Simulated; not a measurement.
# Hg2Ce2Cs2Se6, a composed functional +U: a self-consistent calculation at fixed positions

Program: an electronic-structure code (development build), plane waves with its own PAW datasets. The cell is a known structure type with other elements put in, at an estimated volume. It was generated, and needn't be a real material.

## Input

Lengths are in Å, energies in eV and positions fractional. Keys for the starting density, mixing and convergence are left out.

```yaml
crystal:
  lattice:
    - [4.291986, 0.0, 0.0]
    - [2.145993, -7.837032, 0.0]
    - [0.0, 0.0, -11.124968]
  atoms:
    - { symbol: Hg, position: [0.45548, 0.08904, 0.75] }
    - { symbol: Hg, position: [0.54452, 0.91096, 0.25] }
    - { symbol: Ce, position: [0.0, 0.0, 0.0] }
    - { symbol: Ce, position: [0.0, 0.0, 0.5] }
    - { symbol: Cs, position: [0.7432, 0.5136, 0.75] }
    - { symbol: Cs, position: [0.2568, 0.4864, 0.25] }
    - { symbol: Se, position: [0.37569, 0.24862, 0.95219] }
    - { symbol: Se, position: [0.62431, 0.75138, 0.45219] }
    - { symbol: Se, position: [0.62431, 0.75138, 0.04781] }
    - { symbol: Se, position: [0.37569, 0.24862, 0.54781] }
    - { symbol: Se, position: [0.06176, 0.87648, 0.75] }
    - { symbol: Se, position: [0.93824, 0.12352, 0.25] }
kpoints:
  mp_grid: { grid: [4, 3, 2], shift: [0.5, 0.0, 0.5] }
magnetization:
  spin_polarized: false
scf:
  occupations: { method: fermi_dirac }
hamiltonian:
  pseudopotentials: { kind: paw }
  xc:
    exchange: { pbe: { weight: 1.0, kappa: 0.753, mu: 0.1756 } }
    correlation: pbe
  hubbard:
    projectors: all-electron-ortho-atomic
    sites: [{ species: Hg, l: d, u_eff: 9.57 }]
basis:
  ecutwfc: 420
```

## Result

- Free energy: -84479.0867 eV per cell, -7039.9239 eV per atom (its zero depends on the PAW datasets)
- Energy extrapolated to zero smearing: -84478.7587 eV per cell
- Valence electrons: 178
- k-points at the start of the run: 6
- Spin: not polarised

Electrons near each atom are the smooth valence density's integral over a sphere (radii in Å: Hg 1.40, Ce 1.40, Cs 1.40, Se 1.40). The spheres may overlap, only waves up to 11 Å⁻¹ are summed, and the values aren't ionic charges.

| Atom | Electrons |
|---|---|
| Hg 1 | 18.73 |
| Hg 2 | 18.73 |
| Ce 3 | 9.32 |
| Ce 4 | 9.32 |
| Cs 5 | 6.71 |
| Cs 6 | 6.71 |
| Se 7 | 15.07 |
| Se 8 | 15.07 |
| Se 9 | 15.07 |
| Se 10 | 15.07 |
| Se 11 | 15.09 |
| Se 12 | 15.09 |

Eigenvalues of the Hubbard occupation matrices (for one spin):

- Hg 1 5d: 0.99 0.99 0.99 1.00 1.00
- Hg 2 5d: 0.99 0.99 0.99 1.00 1.00

Long-wave Fourier components of the smooth valence density, as its integral over the cell times exp(-iG·r), in electrons:

| h k l | d, Å | Re | Im |
|---|---|---|---|
| 0 1 0 | 7.837 | 58.8 | 0.00 |
| 0 1 1 | 6.407 | 14.6 | 0.00 |
| 0 1 -1 | 6.407 | -14.6 | 0.00 |
| 0 0 2 | 5.562 | -10.8 | 0.00 |
| 0 1 2 | 4.536 | -20.1 | 0.00 |
| 0 1 -2 | 4.536 | -20.1 | 0.00 |
| 1 0 0 | 4.140 | -28.9 | 0.00 |
| 1 1 0 | 4.140 | -28.9 | 0.00 |
| 0 2 0 | 3.918 | -14.9 | 0.00 |
| 1 0 1 | 3.880 | 19.2 | 0.00 |
| 1 0 -1 | 3.880 | -19.2 | 0.00 |
| 1 1 1 | 3.880 | -19.2 | 0.00 |
| 1 1 -1 | 3.880 | 19.2 | 0.00 |
| 0 2 1 | 3.696 | 3.01 | 0.00 |

This state isn't known to be the ground state.
